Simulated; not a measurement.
# Co2C2O6, a composed functional: a self-consistent calculation at fixed positions

Program: an electronic-structure code (development build), plane waves with its own PAW datasets. The cell is strained, with displaced atoms. It was generated, and needn't be a real material. It carries a charge of +1 e.

## Input

Lengths are in Å, energies in eV and positions fractional. Keys for the starting density, mixing and convergence are left out.

```yaml
crystal:
  lattice:
    - [4.647272, -0.003594, -0.001574]
    - [-2.326748, 4.081206, -0.007991]
    - [-2.326358, 1.35075, 5.038494]
  atoms:
    - { symbol: Co, position: [0.003816, 0.005252, 0.00316] }
    - { symbol: Co, position: [0.489299, 0.497835, 0.496367] }
    - { symbol: C, position: [0.245623, 0.754188, 0.741807] }
    - { symbol: C, position: [0.741867, 0.254261, 0.24382] }
    - { symbol: O, position: [0.517482, 0.746239, 0.745211] }
    - { symbol: O, position: [0.25624, 0.029785, 0.753155] }
    - { symbol: O, position: [0.965079, 0.470952, 0.749833] }
    - { symbol: O, position: [0.470713, 0.254554, 0.244734] }
    - { symbol: O, position: [0.745054, 0.976521, 0.24777] }
    - { symbol: O, position: [0.027006, 0.52351, 0.249649] }
kpoints:
  mp_grid: { grid: [5, 5, 4], shift: [0.5, 0.0, 0.5] }
magnetization:
  spin_polarized: false
scf:
  occupations: { method: fermi_dirac, width: 0.0292 }
  lower_state_search: "off"
hamiltonian:
  pseudopotentials: { kind: paw }
  xc: { exchange: { rpw86: 0.3, slater: 0.7 }, correlation: pbe }
total_charge: 1
basis:
  ecutwfc: 420
```

## Result

- Free energy: -13957.2731 eV per cell, -1395.7273 eV per atom (its zero depends on the PAW datasets)
- Energy extrapolated to zero smearing: -13957.2600 eV per cell
- Valence electrons: 77
- k-points at the start of the run: 50
- Spin: not polarised

Electrons near each atom are the smooth valence density's integral over a sphere (radii in Å: Co 1.39, C 1.06, O 0.95). The spheres may overlap, only waves up to 11 Å⁻¹ are summed, and the values aren't ionic charges.

| Atom | Electrons |
|---|---|
| Co 1 | 16.27 |
| Co 2 | 16.33 |
| C 3 | 5.74 |
| C 4 | 5.85 |
| O 5 | 5.85 |
| O 6 | 5.82 |
| O 7 | 5.78 |
| O 8 | 5.88 |
| O 9 | 5.81 |
| O 10 | 5.82 |

Long-wave Fourier components of the smooth valence density, as the integral over the cell of the density times exp(-iG·r), in electrons:

| h k l | d, Å | Re | Im |
|---|---|---|---|
| 0 0 1 | 5.041 | 0.17 | -0.63 |
| 0 1 0 | 3.943 | -0.27 | -1.01 |
| 1 -1 -1 | 3.902 | -0.25 | -0.14 |
| 1 0 0 | 3.896 | -0.45 | -1.38 |
| 0 1 1 | 3.584 | 15.8 | -0.60 |
| 1 -1 0 | 3.566 | 15.4 | 0.56 |
| 1 0 -1 | 3.564 | 15.7 | 0.62 |
| 0 1 -1 | 2.779 | 33.1 | -0.80 |
| 1 -1 -2 | 2.759 | 32.7 | 0.64 |
| 1 0 1 | 2.755 | 32.6 | 0.65 |
| 0 0 2 | 2.520 | -3.60 | -0.70 |
| 0 1 2 | 2.425 | 0.24 | -1.11 |
| 1 0 -2 | 2.423 | 0.17 | -0.42 |
| 1 -1 1 | 2.423 | 0.29 | -1.39 |

This state isn't known to be the ground state. Spin polarisation was switched off, and a magnetic state may lie much lower.
